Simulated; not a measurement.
# O6Nd2Al2, PBE +U: a self-consistent calculation at fixed positions

Program: an electronic-structure code (development build), plane waves with its own PAW datasets. The cell is strained, with displaced atoms. It was generated, and needn't be a real material.

## Input

Lengths are in Å, energies in eV and positions fractional. Keys for the starting density, mixing and convergence are left out.

```yaml
crystal:
  lattice:
    - [2.729411, 1.550611, 4.422209]
    - [-2.703859, 1.527195, 4.414794]
    - [-0.007502, -3.216884, 4.467988]
  atoms:
    - { symbol: O, position: [0.779564, 0.67356, 0.289855] }
    - { symbol: O, position: [0.255441, 0.764995, 0.716373] }
    - { symbol: O, position: [0.710414, 0.258517, 0.77827] }
    - { symbol: O, position: [0.220788, 0.294563, 0.736188] }
    - { symbol: O, position: [0.768584, 0.228412, 0.295863] }
    - { symbol: O, position: [0.301492, 0.776811, 0.176162] }
    - { symbol: Nd, position: [0.207704, 0.259886, 0.274513], spin: 3.0 }
    - { symbol: Nd, position: [0.758301, 0.731843, 0.765877], spin: -3.0 }
    - { symbol: Al, position: [0.960454, 0.049935, 0.992334] }
    - { symbol: Al, position: [0.514752, 0.475443, 0.502795] }
kpoints:
  mp_grid: { grid: [4, 4, 4], shift: [0.0, 0.5, 0.0] }
magnetization:
  spin_polarized: true
scf:
  occupations: { method: fermi_dirac }
hamiltonian:
  pseudopotentials: { kind: paw }
  xc: pbe
  hubbard:
    projectors: all-electron-ortho-atomic
    sites: [{ species: Nd, l: f, u_eff: 4.68 }]
basis:
  ecutwfc: 420
```

## Result

- Free energy: -19155.8738 eV per cell, -1915.5874 eV per atom (its zero depends on the PAW datasets)
- Energy extrapolated to zero smearing: -19155.8738 eV per cell
- Valence electrons: 70
- k-points at the start of the run: 32
- Spin: collinear
- Total spin moment of the cell: about 0.0 μB

Electrons near each atom are the smooth valence density's integral over a sphere (radii in Å: O 0.95, Nd 1.40, Al 1.40). The spheres may overlap, only waves up to 11 Å⁻¹ are summed, and the values aren't ionic charges. The spin moments are the program's own, from other spheres that don't overlap.

| Atom | Electrons | Spin moment, μB |
|---|---|---|
| O 1 | 5.79 | 0.00 |
| O 2 | 5.70 | 0.00 |
| O 3 | 5.82 | 0.00 |
| O 4 | 5.79 | 0.00 |
| O 5 | 5.83 | 0.00 |
| O 6 | 5.69 | 0.00 |
| Nd 7 | 11.42 | 2.87 |
| Nd 8 | 11.38 | -2.90 |
| Al 9 | 3.25 | 0.00 |
| Al 10 | 4.43 | 0.00 |

Long-wave Fourier components of the smooth valence density, as its integral over the cell times exp(-iG·r), in electrons:

| h k l | d, Å | Re | Im |
|---|---|---|---|
| 0 0 1 | 4.507 | -1.65 | 0.90 |
| 1 0 0 | 4.450 | 2.31 | 0.72 |
| 1 1 1 | 4.434 | -3.27 | 0.13 |
| 0 1 0 | 4.414 | -3.86 | -0.95 |
| 0 1 1 | 3.872 | -4.94 | 2.28 |
| 1 0 1 | 3.862 | -5.62 | -2.50 |
| 1 1 0 | 3.830 | -4.87 | -5.28 |
| 1 1 2 | 2.752 | 4.74 | -2.02 |
| 1 0 -1 | 2.748 | 1.61 | 1.00 |
| 0 1 -1 | 2.728 | 4.99 | 2.82 |
| 1 -1 0 | 2.717 | 2.00 | 0.43 |
| 2 1 1 | 2.711 | 3.31 | 0.11 |
| 1 2 1 | 2.699 | 4.00 | -0.97 |
| 0 1 2 | 2.354 | 8.43 | 0.30 |

This state isn't known to be the ground state. An open f shell has many self-consistent states, and a run often ends in a higher one.
